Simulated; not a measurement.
# Hf2Se8Ge2K2, r2SCAN: a self-consistent calculation at fixed positions

Program: an electronic-structure code (development build), plane waves with its own PAW datasets. The cell is a known structure type with other elements put in, at an estimated volume. It was generated, and needn't be a real material.

## Input

Lengths are in Å, energies in eV and positions fractional. Keys for the starting density, mixing and convergence are left out.

```yaml
crystal:
  lattice:
    - [6.779581, 0.0, 0.0]
    - [0.0, 6.960787, 0.0]
    - [-2.780621, 0.0, 8.478756]
  atoms:
    - { symbol: Hf, position: [0.2317, 0.9997, 0.55344] }
    - { symbol: Hf, position: [0.7683, 0.4997, 0.44656] }
    - { symbol: Se, position: [0.0097, 0.2588, 0.28353] }
    - { symbol: Se, position: [0.9903, 0.7588, 0.71647] }
    - { symbol: Se, position: [0.0327, 0.275, 0.73059] }
    - { symbol: Se, position: [0.9673, 0.775, 0.26941] }
    - { symbol: Se, position: [0.4148, 0.5346, 0.15133] }
    - { symbol: Se, position: [0.5852, 0.0346, 0.84867] }
    - { symbol: Se, position: [0.5771, 0.0852, 0.42233] }
    - { symbol: Se, position: [0.4229, 0.5852, 0.57767] }
    - { symbol: Ge, position: [0.2168, 0.532, 0.3182] }
    - { symbol: Ge, position: [0.7832, 0.032, 0.6818] }
    - { symbol: K, position: [0.2576, 0.0114, 0.0624] }
    - { symbol: K, position: [0.7424, 0.5114, 0.9376] }
kpoints:
  mp_grid: { grid: [3, 3, 2], shift: [0.5, 0.5, 0.5] }
magnetization:
  spin_polarized: false
scf:
  occupations: { method: fermi_dirac }
  lower_state_search: "off"
hamiltonian:
  pseudopotentials: { kind: paw }
  xc: r2scan
basis:
  ecutwfc: 500
```

## Result

- Free energy: -86993.1885 eV per cell, -6213.7992 eV per atom (its zero depends on the PAW datasets)
- Energy extrapolated to zero smearing: -86993.0775 eV per cell
- Valence electrons: 226
- k-points at the start of the run: 6
- Spin: not polarised

Electrons near each atom are the smooth valence density's integral over a sphere (radii in Å: Hf 1.40, Se 1.40, Ge 1.40, K 1.40). The spheres may overlap, only waves up to 11 Å⁻¹ are summed, and the values aren't ionic charges.

| Atom | Electrons |
|---|---|
| Hf 1 | 23.53 |
| Hf 2 | 23.53 |
| Se 3 | 15.07 |
| Se 4 | 15.07 |
| Se 5 | 15.06 |
| Se 6 | 15.06 |
| Se 7 | 15.08 |
| Se 8 | 15.08 |
| Se 9 | 15.06 |
| Se 10 | 15.06 |
| Ge 11 | 13.30 |
| Ge 12 | 13.30 |
| K 13 | 7.80 |
| K 14 | 7.80 |

Long-wave Fourier components of the smooth valence density, as its integral over the cell times exp(-iG·r), in electrons:

| h k l | d, Å | Re | Im |
|---|---|---|---|
| 0 0 1 | 8.479 | -61.0 | 0.00 |
| 1 0 0 | 6.442 | 16.5 | 0.00 |
| 1 0 -1 | 6.132 | 5.23 | 0.00 |
| 0 1 1 | 5.380 | 2.34 | 39.0 |
| 0 1 -1 | 5.380 | -2.34 | -39.0 |
| 1 1 0 | 4.728 | 5.98 | -8.36 |
| 1 -1 0 | 4.728 | -5.98 | -8.36 |
| 1 1 -1 | 4.601 | -7.81 | 21.9 |
| 1 -1 -1 | 4.601 | 7.81 | 21.9 |
| 1 0 1 | 4.498 | -21.5 | 0.00 |
| 0 0 2 | 4.239 | -16.4 | 0.00 |
| 1 0 -2 | 4.192 | -12.7 | 0.00 |
| 1 1 1 | 3.778 | -3.41 | 10.6 |
| 1 -1 1 | 3.778 | 3.41 | 10.6 |

This state isn't known to be the ground state.
